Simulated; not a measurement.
# As4Pa2, r2SCAN: a self-consistent calculation at fixed positions

Program: an electronic-structure code (development build), plane waves with its own PAW datasets. The cell is strained, with displaced atoms. It was generated, and needn't be a real material.

## Input

Lengths are in Å, energies in eV and positions fractional. Keys for the starting density, mixing and convergence are left out.

```yaml
crystal:
  lattice:
    - [3.849496, 0.047756, 0.053238]
    - [0.047756, 3.910767, 0.047738]
    - [0.109039, 0.097774, 8.291033]
  atoms:
    - { symbol: As, position: [0.966856, 0.462524, 0.351733] }
    - { symbol: As, position: [0.482736, 0.007595, 0.709636] }
    - { symbol: As, position: [0.008248, 0.908019, 0.963793] }
    - { symbol: As, position: [0.428001, 0.500022, 0.033782] }
    - { symbol: Pa, position: [0.926697, 0.5083, 0.734051] }
    - { symbol: Pa, position: [0.473943, 0.037501, 0.28733] }
kpoints:
  mp_grid: { grid: [5, 5, 2], shift: [0.5, 0.0, 0.0] }
magnetization:
  spin_polarized: false
scf:
  occupations: { method: fermi_dirac }
  lower_state_search: "off"
hamiltonian:
  pseudopotentials: { kind: paw }
  xc: r2scan
basis:
  ecutwfc: 500
```

## Result

- Free energy: -46776.3339 eV per cell, -7796.0557 eV per atom (its zero depends on the PAW datasets)
- Energy extrapolated to zero smearing: -46776.2503 eV per cell
- Valence electrons: 86
- k-points at the start of the run: 26
- Spin: not polarised

Electrons near each atom are the smooth valence density's integral over a sphere (radii in Å: As 1.40, Pa 1.40). The spheres may overlap, only waves up to 11 Å⁻¹ are summed, and the values aren't ionic charges.

| Atom | Electrons |
|---|---|
| As 1 | 14.55 |
| As 2 | 14.60 |
| As 3 | 14.48 |
| As 4 | 14.37 |
| Pa 5 | 9.98 |
| Pa 6 | 9.82 |

Long-wave Fourier components of the smooth valence density, as its integral over the cell times exp(-iG·r), in electrons:

| h k l | d, Å | Re | Im |
|---|---|---|---|
| 0 0 1 | 8.287 | 11.8 | 2.81 |
| 0 0 2 | 4.144 | -6.27 | 7.86 |
| 0 1 0 | 3.909 | -1.84 | 1.77 |
| 1 0 0 | 3.848 | 0.39 | -2.51 |
| 0 1 1 | 3.568 | -3.67 | 20.2 |
| 1 0 1 | 3.526 | -3.41 | -10.1 |
| 0 1 -1 | 3.504 | 5.79 | -4.37 |
| 1 0 -1 | 3.455 | -0.36 | -2.40 |
| 0 1 2 | 2.877 | -6.79 | 2.81 |
| 1 0 2 | 2.857 | 3.17 | 14.1 |
| 0 1 -2 | 2.811 | -6.87 | 10.2 |
| 1 0 -2 | 2.783 | 9.71 | -24.1 |
| 1 1 0 | 2.776 | -8.92 | 3.07 |
| 0 0 3 | 2.762 | 34.3 | -10.7 |

This state isn't known to be the ground state.
